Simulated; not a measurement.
# Cl5PbCsH2Ca2, PBE: a self-consistent calculation at fixed positions

Program: an electronic-structure code (development build), plane waves with its own PAW datasets. The cell is a stack of two films. It was generated, and needn't be a real material.

## Input

Lengths are in Å, energies in eV and positions fractional. Keys for the starting density, mixing and convergence are left out.

```yaml
crystal:
  lattice:
    - [6.139301, -0.016815, -0.02123]
    - [0.014934, -5.328372, -0.010675]
    - [-0.029031, 0.016435, 8.418963]
  atoms:
    - { symbol: Cl, position: [0.224003, 0.481579, 0.155599] }
    - { symbol: Cl, position: [0.219225, 0.940914, 0.447817] }
    - { symbol: Cl, position: [0.725257, 0.440617, 0.452426] }
    - { symbol: Pb, position: [0.212702, 0.48119, 0.487433] }
    - { symbol: Cs, position: [0.745426, 0.939745, 0.14076] }
    - { symbol: Cl, position: [0.374332, 0.271365, 0.737308] }
    - { symbol: Cl, position: [0.017575, 0.77532, 0.739879] }
    - { symbol: H, position: [0.68078, 0.011222, 0.907957] }
    - { symbol: H, position: [0.680209, 0.492095, 0.899227] }
    - { symbol: Ca, position: [0.87958, 0.253926, 0.728562] }
    - { symbol: Ca, position: [0.52507, 0.761189, 0.758449] }
kpoints:
  mp_grid: { grid: [3, 4, 2], shift: [0.5, 0.5, 0.0] }
magnetization:
  spin_polarized: false
scf:
  occupations: { method: methfessel_paxton, width: 0.0192 }
  lower_state_search: "off"
hamiltonian:
  pseudopotentials: { kind: paw }
  xc: pbe
basis:
  ecutwfc: 420
```

## Result

- Free energy: -26651.2524 eV per cell, -2422.8411 eV per atom (its zero depends on the PAW datasets)
- Energy extrapolated to zero smearing: -26651.2524 eV per cell
- Valence electrons: 80
- k-points at the start of the run: 12
- Spin: not polarised

Electrons near each atom are the smooth valence density's integral over a sphere (radii in Å: Cl 1.28, Pb 1.40, Cs 1.40, H 0.66, Ca 1.40). The spheres may overlap, only waves up to 11 Å⁻¹ are summed, and the values aren't ionic charges.

| Atom | Electrons |
|---|---|
| Cl 1 | 6.17 |
| Cl 2 | 6.29 |
| Cl 3 | 6.21 |
| Pb 4 | 12.01 |
| Cs 5 | 6.74 |
| Cl 6 | 6.31 |
| Cl 7 | 6.28 |
| H 8 | 0.72 |
| H 9 | 0.66 |
| Ca 10 | 8.47 |
| Ca 11 | 8.49 |

Long-wave Fourier components of the smooth valence density, as its integral over the cell times exp(-iG·r), in electrons:

| h k l | d, Å | Re | Im |
|---|---|---|---|
| 0 0 1 | 8.419 | -16.2 | 15.5 |
| 1 0 0 | 6.139 | 2.46 | -6.67 |
| 0 1 0 | 5.328 | -10.6 | 0.09 |
| 1 0 -1 | 4.977 | -0.13 | 14.0 |
| 1 0 1 | 4.944 | -8.27 | 10.3 |
| 0 1 -1 | 4.510 | 9.24 | 1.94 |
| 0 1 1 | 4.494 | 11.3 | 5.05 |
| 0 0 2 | 4.209 | -8.26 | -2.88 |
| 1 1 0 | 4.035 | -0.05 | 6.54 |
| 1 -1 0 | 4.013 | -1.80 | 12.9 |
| 1 1 -1 | 3.649 | -11.6 | 1.21 |
| 1 1 1 | 3.628 | 4.53 | 6.15 |
| 1 -1 -1 | 3.625 | 2.76 | 5.20 |
| 1 -1 1 | 3.620 | 4.75 | 4.18 |

This state isn't known to be the ground state.
